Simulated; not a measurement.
# SrSn2Ag2, a composed functional: a self-consistent calculation at fixed positions

Program: an electronic-structure code (development build), plane waves with its own PAW datasets. The cell is strained, with displaced atoms. It was generated, and needn't be a real material.

## Input

Lengths are in Å, energies in eV and positions fractional. Keys for the starting density, mixing and convergence are left out.

```yaml
crystal:
  lattice:
    - [-0.01479, 4.67164, -0.006489]
    - [4.711865, -0.01479, 0.037671]
    - [2.301227, 2.336574, -5.788406]
  atoms:
    - { symbol: Sr, position: [0.974915, 0.969957, 0.023996] }
    - { symbol: Sn, position: [0.406149, 0.424962, 0.224114] }
    - { symbol: Sn, position: [0.633571, 0.577939, 0.775909] }
    - { symbol: Ag, position: [0.758539, 0.277043, 0.487896] }
    - { symbol: Ag, position: [0.23266, 0.756024, 0.51797] }
kpoints:
  mp_grid: { grid: [3, 3, 2], shift: [0, 0, 0] }
magnetization:
  spin_polarized: false
scf:
  occupations: { method: fermi_dirac }
hamiltonian:
  pseudopotentials: { kind: paw }
  xc:
    exchange: hjs_pbesol
    correlation: pbesol
    exx: { coeff: 0.343, omega: 0.227 }
basis:
  ecutwfc: 420
```

## Result

The hybrid ran on the mesh above. Its free energy and density were then corrected to a 4×4×3 mesh, by adding the change that a PBEsol run showed between the two meshes.

- Free energy: -30587.8228 eV per cell, -6117.5646 eV per atom (its zero depends on the PAW datasets)
- Valence electrons: 76
- k-points at the start of the run: 10
- Spin: not polarised

Electrons near each atom are the smooth valence density's integral over a sphere (radii in Å: Sr 1.40, Sn 1.40, Ag 1.40). The spheres may overlap, only waves up to 11 Å⁻¹ are summed, and the values aren't ionic charges.

| Atom | Electrons |
|---|---|
| Sr 1 | 7.99 |
| Sn 2 | 12.39 |
| Sn 3 | 12.39 |
| Ag 4 | 18.12 |
| Ag 5 | 18.10 |

Long-wave Fourier components of the smooth valence density, as its integral over the cell times exp(-iG·r), in electrons:

| h k l | d, Å | Re | Im |
|---|---|---|---|
| 0 0 1 | 5.803 | -22.2 | -0.55 |
| 0 1 0 | 4.390 | -14.4 | 1.62 |
| 0 1 1 | 4.341 | -7.05 | 0.49 |
| 1 0 1 | 4.338 | -9.18 | 2.07 |
| 1 0 0 | 4.330 | -6.86 | 3.06 |
| 1 -1 0 | 3.328 | -4.66 | -5.72 |
| 1 1 1 | 3.307 | -4.85 | 1.23 |
| 0 1 -1 | 3.014 | 13.5 | 1.14 |
| 1 0 2 | 2.984 | 9.92 | -1.66 |
| 1 0 -1 | 2.976 | 8.30 | 0.12 |
| 0 1 2 | 2.967 | 18.7 | -1.04 |
| 1 -1 1 | 2.904 | 34.8 | 1.29 |
| 0 0 2 | 2.902 | 13.4 | -2.22 |
| 1 1 0 | 2.885 | 34.0 | -1.14 |

This state isn't known to be the ground state.
